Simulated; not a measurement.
# H3Ga, r2SCAN: a self-consistent calculation at fixed positions

Program: an electronic-structure code (development build), plane waves with its own PAW datasets. The cell is a known structure type with other elements put in, at an estimated volume. It was generated, and needn't be a real material.

## Input

Lengths are in Å, energies in eV and positions fractional. Keys for the starting density, mixing and convergence are left out.

```yaml
crystal:
  lattice:
    - [3.842751, 0.0, 0.0]
    - [0.0, 3.842751, 0.0]
    - [0.0, 0.0, 3.842751]
  atoms:
    - { symbol: H, position: [0.0, 0.5, 0.5] }
    - { symbol: H, position: [0.5, 0.0, 0.5] }
    - { symbol: H, position: [0.5, 0.5, 0.0] }
    - { symbol: Ga, position: [0.0, 0.0, 0.0] }
kpoints:
  mp_grid: { grid: [5, 5, 5], shift: [0.5, 0.5, 0.5] }
magnetization:
  spin_polarized: false
scf:
  occupations: { method: fermi_dirac, width: 0.0181 }
  lower_state_search: "off"
hamiltonian:
  pseudopotentials: { kind: paw }
  xc: r2scan
basis:
  ecutwfc: 500
```

## Result

- Free energy: -3832.2325 eV per cell, -958.0581 eV per atom (its zero depends on the PAW datasets)
- Energy extrapolated to zero smearing: -3832.2307 eV per cell
- Valence electrons: 16
- k-points at the start of the run: 10
- Spin: not polarised

Electrons near each atom are the smooth valence density's integral over a sphere (radii in Å: H 0.66, Ga 1.40). The spheres may overlap, only waves up to 11 Å⁻¹ are summed, and the values aren't ionic charges.

| Atom | Electrons |
|---|---|
| H 1 | 0.45 |
| H 2 | 0.45 |
| H 3 | 0.45 |
| Ga 4 | 11.42 |

Long-wave Fourier components of the smooth valence density, as its integral over the cell times exp(-iG·r), in electrons:

| h k l | d, Å | Re | Im |
|---|---|---|---|
| 0 0 1 | 3.843 | 9.26 | 0.00 |
| 0 1 0 | 3.843 | 9.26 | 0.00 |
| 1 0 0 | 3.843 | 9.26 | 0.00 |
| 0 1 1 | 2.717 | 7.98 | 0.00 |
| 0 1 -1 | 2.717 | 7.98 | 0.00 |
| 1 0 1 | 2.717 | 7.98 | 0.00 |
| 1 0 -1 | 2.717 | 7.98 | 0.00 |
| 1 1 0 | 2.717 | 7.98 | 0.00 |
| 1 -1 0 | 2.717 | 7.98 | 0.00 |
| 1 1 1 | 2.219 | 8.75 | 0.00 |
| 1 1 -1 | 2.219 | 8.75 | 0.00 |
| 1 -1 1 | 2.219 | 8.75 | 0.00 |
| 1 -1 -1 | 2.219 | 8.75 | 0.00 |
| 0 0 2 | 1.921 | 7.69 | 0.00 |

This state isn't known to be the ground state.
